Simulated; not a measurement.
# Er11YbSi8, a composed functional: a self-consistent calculation at fixed positions

Program: an electronic-structure code (development build), plane waves with its own PAW datasets. The cell is a crystal's, with a point defect. It was generated, and needn't be a real material.

## Input

Lengths are in Å, energies in eV and positions fractional. Keys for the starting density, mixing and convergence are left out.

```yaml
crystal:
  lattice:
    - [-2.319225, 2.213017, 5.416984]
    - [6.836946, 2.271034, 5.342393]
    - [2.377242, 6.892886, -5.4987]
  atoms:
    - { symbol: Er, position: [0.018896, 0.130448, 0.60853] }
    - { symbol: Yb, position: [0.539613, 0.641148, 0.613389] }
    - { symbol: Er, position: [0.505648, 0.129643, 0.123159] }
    - { symbol: Er, position: [0.991502, 0.617976, 0.121367] }
    - { symbol: Er, position: [0.994083, 0.385081, 0.886686] }
    - { symbol: Er, position: [0.537002, 0.870982, 0.894022] }
    - { symbol: Er, position: [0.539949, 0.343767, 0.383796] }
    - { symbol: Er, position: [0.006563, 0.875361, 0.376474] }
    - { symbol: Er, position: [0.003237, 0.97417, 0.979318] }
    - { symbol: Er, position: [0.51808, 0.492725, 0.019675] }
    - { symbol: Er, position: [0.481057, 0.99067, 0.492916] }
    - { symbol: Er, position: [0.99631, 0.500482, 0.525536] }
    - { symbol: Si, position: [0.845377, 0.217644, 0.274525] }
    - { symbol: Si, position: [0.39071, 0.670098, 0.307386] }
    - { symbol: Si, position: [0.435449, 0.190396, 0.805751] }
    - { symbol: Si, position: [0.891769, 0.680425, 0.81635] }
    - { symbol: Si, position: [0.101411, 0.311545, 0.213403] }
    - { symbol: Si, position: [0.603279, 0.806229, 0.1923] }
    - { symbol: Si, position: [0.631634, 0.294078, 0.687889] }
    - { symbol: Si, position: [0.101816, 0.818195, 0.66848] }
kpoints:
  mp_grid: { grid: [3, 2, 2], shift: [0.5, 0.5, 0.0] }
magnetization:
  spin_polarized: false
scf:
  occupations: { method: fermi_dirac }
  lower_state_search: "off"
hamiltonian:
  pseudopotentials: { kind: paw }
  xc:
    exchange: { pbe: { weight: 1.0, kappa: 0.597, mu: 0.1836 } }
    correlation: { pbe: { weight: 1.0, beta: 0.0469 } }
basis:
  ecutwfc: 420
```

## Result

- Free energy: -151316.0442 eV per cell, -7565.8022 eV per atom (its zero depends on the PAW datasets)
- Energy extrapolated to zero smearing: -151313.2613 eV per cell
- Valence electrons: 298
- k-points at the start of the run: 6
- Spin: not polarised

Electrons near each atom are the smooth valence density's integral over a sphere (radii in Å: Er 1.40, Yb 1.40, Si 1.40). The spheres may overlap, only waves up to 11 Å⁻¹ are summed, and the values aren't ionic charges.

| Atom | Electrons |
|---|---|
| Er 1 | 20.27 |
| Yb 2 | 22.38 |
| Er 3 | 20.32 |
| Er 4 | 20.35 |
| Er 5 | 20.29 |
| Er 6 | 20.30 |
| Er 7 | 20.41 |
| Er 8 | 20.29 |
| Er 9 | 19.96 |
| Er 10 | 19.98 |
| Er 11 | 19.99 |
| Er 12 | 19.97 |
| Si 13 | 3.77 |
| Si 14 | 3.48 |
| Si 15 | 3.47 |
| Si 16 | 3.66 |
| Si 17 | 3.53 |
| Si 18 | 3.44 |
| Si 19 | 3.52 |
| Si 20 | 3.38 |

Long-wave Fourier components of the smooth valence density, as its integral over the cell times exp(-iG·r), in electrons:

| h k l | d, Å | Re | Im |
|---|---|---|---|
| 0 0 1 | 8.448 | -1.93 | -1.00 |
| 0 1 0 | 8.384 | -0.47 | 3.21 |
| 0 1 1 | 6.496 | -8.50 | 0.78 |
| 1 0 -1 | 5.716 | 2.62 | -3.09 |
| 1 1 0 | 5.610 | -7.73 | -7.48 |
| 0 1 -1 | 5.523 | 1.26 | 3.83 |
| 1 0 0 | 5.518 | -0.81 | 15.4 |
| 1 1 -1 | 5.418 | -72.4 | 22.0 |
| 1 -1 -1 | 4.241 | 53.2 | -4.91 |
| 0 0 2 | 4.224 | 70.7 | -6.62 |
| 1 0 -2 | 4.211 | 0.69 | -3.36 |
| 0 2 0 | 4.192 | 45.7 | 6.02 |
| 1 1 1 | 4.170 | 49.4 | 4.50 |
| 1 2 0 | 4.112 | 11.2 | 2.45 |

This state isn't known to be the ground state.
